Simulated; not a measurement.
# Cs2Re2Cl6, PBE +U: a self-consistent calculation at fixed positions

Program: an electronic-structure code (development build), plane waves with its own PAW datasets. The cell is a known structure type with other elements put in, at an estimated volume. It was generated, and needn't be a real material.

## Input

Lengths are in Å, energies in eV and positions fractional. Keys for the starting density, mixing and convergence are left out.

```yaml
crystal:
  lattice:
    - [3.603797, 6.24196, 0.0]
    - [-3.603797, 6.24196, 0.0]
    - [0.0, 0.0, 6.182479]
  atoms:
    - { symbol: Cs, position: [0.3333, 0.3334, 0.75], spin: 0.0 }
    - { symbol: Cs, position: [0.6666, 0.6667, 0.25], spin: 0.0 }
    - { symbol: Re, position: [0.0, 0.0, 0.0014], spin: 2.0 }
    - { symbol: Re, position: [0.0, 0.0, 0.5014], spin: -2.0 }
    - { symbol: Cl, position: [0.1572, 0.6856, 0.2772], spin: 0.0 }
    - { symbol: Cl, position: [0.3144, 0.8428, 0.7772], spin: 0.0 }
    - { symbol: Cl, position: [0.1572, 0.1572, 0.2772], spin: 0.0 }
    - { symbol: Cl, position: [0.8428, 0.3144, 0.7772], spin: 0.0 }
    - { symbol: Cl, position: [0.6856, 0.1572, 0.2772], spin: 0.0 }
    - { symbol: Cl, position: [0.8428, 0.8428, 0.7772], spin: 0.0 }
kpoints:
  mp_grid: { grid: [3, 3, 3], shift: [0.0, 0.0, 0.0] }
magnetization:
  spin_polarized: true
scf:
  occupations: { method: cold, width: 0.0156 }
hamiltonian:
  pseudopotentials: { kind: paw }
  xc: pbe
  hubbard:
    projectors: all-electron-ortho-atomic
    sites:
      - { species: Re, l: d, u_eff: 3.85 }
      - { species: Cl, l: p, u_eff: 0.0 }
    v: [{ species: [Re, Cl], l: [d, p], v: 1.59, r_cut: 2.883 }]
basis:
  ecutwfc: 420
```

## Result

- Free energy: -39558.9024 eV per cell, -3955.8902 eV per atom (its zero depends on the PAW datasets)
- Energy extrapolated to zero smearing: -39558.9024 eV per cell
- Valence electrons: 90
- k-points at the start of the run: 14
- Spin: collinear
- Total spin moment of the cell: about 0.0 μB

Electrons near each atom are the smooth valence density's integral over a sphere (radii in Å: Cs 1.40, Re 1.40, Cl 1.28). The spheres may overlap, only waves up to 11 Å⁻¹ are summed, and the values aren't ionic charges. The spin moments are the program's own, from other spheres that don't overlap.

| Atom | Electrons | Spin moment, μB |
|---|---|---|
| Cs 1 | 6.68 | 0.00 |
| Cs 2 | 6.68 | 0.00 |
| Re 3 | 13.59 | 0.54 |
| Re 4 | 13.59 | -0.54 |
| Cl 5 | 6.29 | -0.01 |
| Cl 6 | 6.29 | 0.01 |
| Cl 7 | 6.28 | -0.01 |
| Cl 8 | 6.29 | 0.01 |
| Cl 9 | 6.28 | -0.01 |
| Cl 10 | 6.28 | 0.01 |

Long-wave Fourier components of the smooth valence density, as its integral over the cell times exp(-iG·r), in electrons:

| h k l | d, Å | Re | Im |
|---|---|---|---|
| 1 1 0 | 6.242 | 27.5 | 0.00 |
| 0 1 0 | 6.242 | 27.5 | 0.00 |
| 1 0 0 | 6.242 | 27.5 | 0.00 |
| 1 1 1 | 4.393 | -1.42 | -1.32 |
| 1 1 -1 | 4.393 | 1.42 | -1.32 |
| 0 1 1 | 4.393 | 1.42 | 1.32 |
| 0 1 -1 | 4.393 | -1.42 | 1.33 |
| 1 0 1 | 4.393 | 1.42 | 1.33 |
| 1 0 -1 | 4.393 | -1.42 | 1.32 |
| 1 2 0 | 3.604 | 18.9 | 0.00 |
| 2 1 0 | 3.604 | 18.9 | 0.00 |
| 1 -1 0 | 3.604 | 18.9 | 0.01 |
| 2 2 0 | 3.121 | 2.95 | 0.00 |
| 0 2 0 | 3.121 | 2.95 | 0.00 |

This state isn't known to be the ground state.
